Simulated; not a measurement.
# O4Cu2Ag2, r2SCAN +U: a self-consistent calculation at fixed positions

Program: an electronic-structure code (development build), plane waves with its own PAW datasets. The cell matches entry 1509290 of the Crystallography Open Database, at 0.971 times its volume per atom.

## Input

Lengths are in Å, energies in eV and positions fractional. Keys for the starting density, mixing and convergence are left out.

```yaml
crystal:
  lattice:
    - [5.80809056, 0.0, 0.0]
    - [0.0, 2.77863916, 0.0]
    - [-1.87004138, 0.0, 5.71936065]
  atoms:
    - { symbol: O, position: [0.2969, 0.504, 0.3561] }
    - { symbol: O, position: [0.7031, 0.004, 0.1439] }
    - { symbol: O, position: [0.7031, 0.496, 0.6439] }
    - { symbol: O, position: [0.2969, 0.996, 0.8561] }
    - { symbol: Cu, position: [0.5, 0.0, 0.5], spin: -3.0 }
    - { symbol: Cu, position: [0.5, 0.5, 0.0], spin: -3.0 }
    - { symbol: Ag, position: [0.0, 0.0, 0.0] }
    - { symbol: Ag, position: [0.0, 0.5, 0.5] }
kpoints:
  mp_grid: { grid: [3, 6, 3], shift: [0.5, 0.0, 0.5] }
magnetization:
  spin_polarized: true
scf:
  occupations: { method: fermi_dirac }
  lower_state_search: "off"
hamiltonian:
  pseudopotentials: { kind: paw }
  xc: r2scan
  hubbard:
    projectors: all-electron-ortho-atomic
    sites: [{ species: Cu, l: d, u: 6.65, j: 0.64 }]
basis:
  ecutwfc: 500
```

## Result

- Free energy: -30734.9933 eV per cell, -3841.8742 eV per atom (its zero depends on the PAW datasets)
- Valence electrons: 100
- Spin: collinear
- Total spin moment of the cell: about -0.1 μB

Electrons near each atom are the smooth valence density's integral over a sphere (radii in Å: O 0.95, Cu 1.40, Ag 1.40). The spheres may overlap, only waves up to 11 Å⁻¹ are summed, and the values aren't ionic charges. The spin moments are the program's own, from other spheres that don't overlap.

| Atom | Electrons | Spin moment, μB |
|---|---|---|
| O 1 | 5.66 | 0.12 |
| O 2 | 5.66 | 0.12 |
| O 3 | 5.66 | 0.12 |
| O 4 | 5.66 | 0.12 |
| Cu 5 | 19.68 | -0.46 |
| Cu 6 | 19.68 | -0.46 |
| Ag 7 | 18.05 | 0.15 |
| Ag 8 | 18.05 | 0.15 |

Long-wave Fourier components of the smooth valence density, as its integral over the cell times exp(-iG·r), in electrons:

| h k l | d, Å | Re | Im |
|---|---|---|---|
| 1 0 0 | 5.521 | -7.80 | 0.00 |
| 1 0 -2 | 2.940 | -18.7 | 0.00 |
| 0 0 2 | 2.860 | 48.5 | 0.00 |
| 2 0 0 | 2.760 | 37.5 | 0.00 |
| 0 1 1 | 2.499 | 4.81 | 0.00 |
| 0 1 -1 | 2.499 | 4.81 | 0.00 |
| 1 1 0 | 2.482 | 0.37 | 0.00 |
| 1 -1 0 | 2.482 | -0.37 | 0.00 |
| 1 1 -1 | 2.403 | 32.8 | 0.00 |
| 1 -1 -1 | 2.403 | 32.8 | 0.00 |
| 2 0 -2 | 2.392 | 57.5 | 0.00 |
| 1 0 2 | 2.268 | 8.70 | 0.00 |
| 1 1 1 | 2.169 | 50.5 | 0.00 |
| 1 -1 1 | 2.169 | 50.5 | 0.00 |

This state isn't known to be the ground state.
